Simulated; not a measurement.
# F8Sc2Si2, a composed functional: a self-consistent calculation at fixed positions

Program: an electronic-structure code (development build), plane waves with its own PAW datasets. The cell is a known structure type with other elements put in, at an estimated volume. It was generated, and needn't be a real material.

## Input

Lengths are in Å, energies in eV and positions fractional. Keys for the starting density, mixing and convergence are left out.

```yaml
crystal:
  lattice:
    - [0.0, 5.022562, 0.0]
    - [5.022562, 0.0, 0.0]
    - [2.511281, 2.511281, -5.079941]
  atoms:
    - { symbol: F, position: [0.119, 0.3324, 0.914] }
    - { symbol: F, position: [0.8324, 0.967, 0.414] }
    - { symbol: F, position: [0.467, 0.7536, 0.914] }
    - { symbol: F, position: [0.2536, 0.619, 0.414] }
    - { symbol: F, position: [0.881, 0.6676, 0.086] }
    - { symbol: F, position: [0.1676, 0.033, 0.586] }
    - { symbol: F, position: [0.533, 0.2464, 0.086] }
    - { symbol: F, position: [0.7464, 0.381, 0.586] }
    - { symbol: Sc, position: [0.875, 0.625, 0.75] }
    - { symbol: Sc, position: [0.125, 0.375, 0.25] }
    - { symbol: Si, position: [0.375, 0.125, 0.75] }
    - { symbol: Si, position: [0.625, 0.875, 0.25] }
kpoints:
  mp_grid: { grid: [4, 4, 4], shift: [0.0, 0.0, 0.0] }
magnetization:
  spin_polarized: false
scf:
  occupations: { method: fermi_dirac }
  lower_state_search: "off"
hamiltonian:
  pseudopotentials: { kind: paw }
  xc: { exchange: r2scan, correlation: pbesol }
basis:
  ecutwfc: 500
```

## Result

- Free energy: -12065.9475 eV per cell, -1005.4956 eV per atom (its zero depends on the PAW datasets)
- Energy extrapolated to zero smearing: -12065.7807 eV per cell
- Valence electrons: 86
- k-points at the start of the run: 14
- Spin: not polarised

Electrons near each atom are the smooth valence density's integral over a sphere (radii in Å: F 0.96, Sc 1.40, Si 1.40). The spheres may overlap, only waves up to 11 Å⁻¹ are summed, and the values aren't ionic charges.

| Atom | Electrons |
|---|---|
| F 1 | 6.84 |
| F 2 | 6.84 |
| F 3 | 6.84 |
| F 4 | 6.84 |
| F 5 | 6.84 |
| F 6 | 6.84 |
| F 7 | 6.84 |
| F 8 | 6.84 |
| Sc 9 | 9.89 |
| Sc 10 | 9.89 |
| Si 11 | 4.01 |
| Si 12 | 4.01 |

Long-wave Fourier components of the smooth valence density, as its integral over the cell times exp(-iG·r), in electrons:

| h k l | d, Å | Re | Im |
|---|---|---|---|
| 0 1 0 | 4.502 | -11.3 | 0.00 |
| 0 1 1 | 4.502 | -11.3 | 0.00 |
| 1 0 0 | 4.502 | 11.3 | 0.00 |
| 1 0 1 | 4.502 | -11.3 | 0.00 |
| 1 1 0 | 2.911 | -11.6 | 0.00 |
| 1 1 2 | 2.911 | 11.6 | 0.00 |
| 1 -1 1 | 2.911 | 11.6 | 0.00 |
| 1 -1 -1 | 2.911 | -11.6 | 0.00 |
| 0 1 2 | 2.808 | -3.11 | 0.00 |
| 0 1 -1 | 2.808 | -3.11 | 0.00 |
| 1 0 2 | 2.808 | 3.11 | 0.00 |
| 1 0 -1 | 2.808 | -3.11 | 0.00 |
| 0 0 2 | 2.540 | 6.97 | 0.00 |
| 0 2 1 | 2.511 | -16.6 | 0.00 |

This state isn't known to be the ground state.
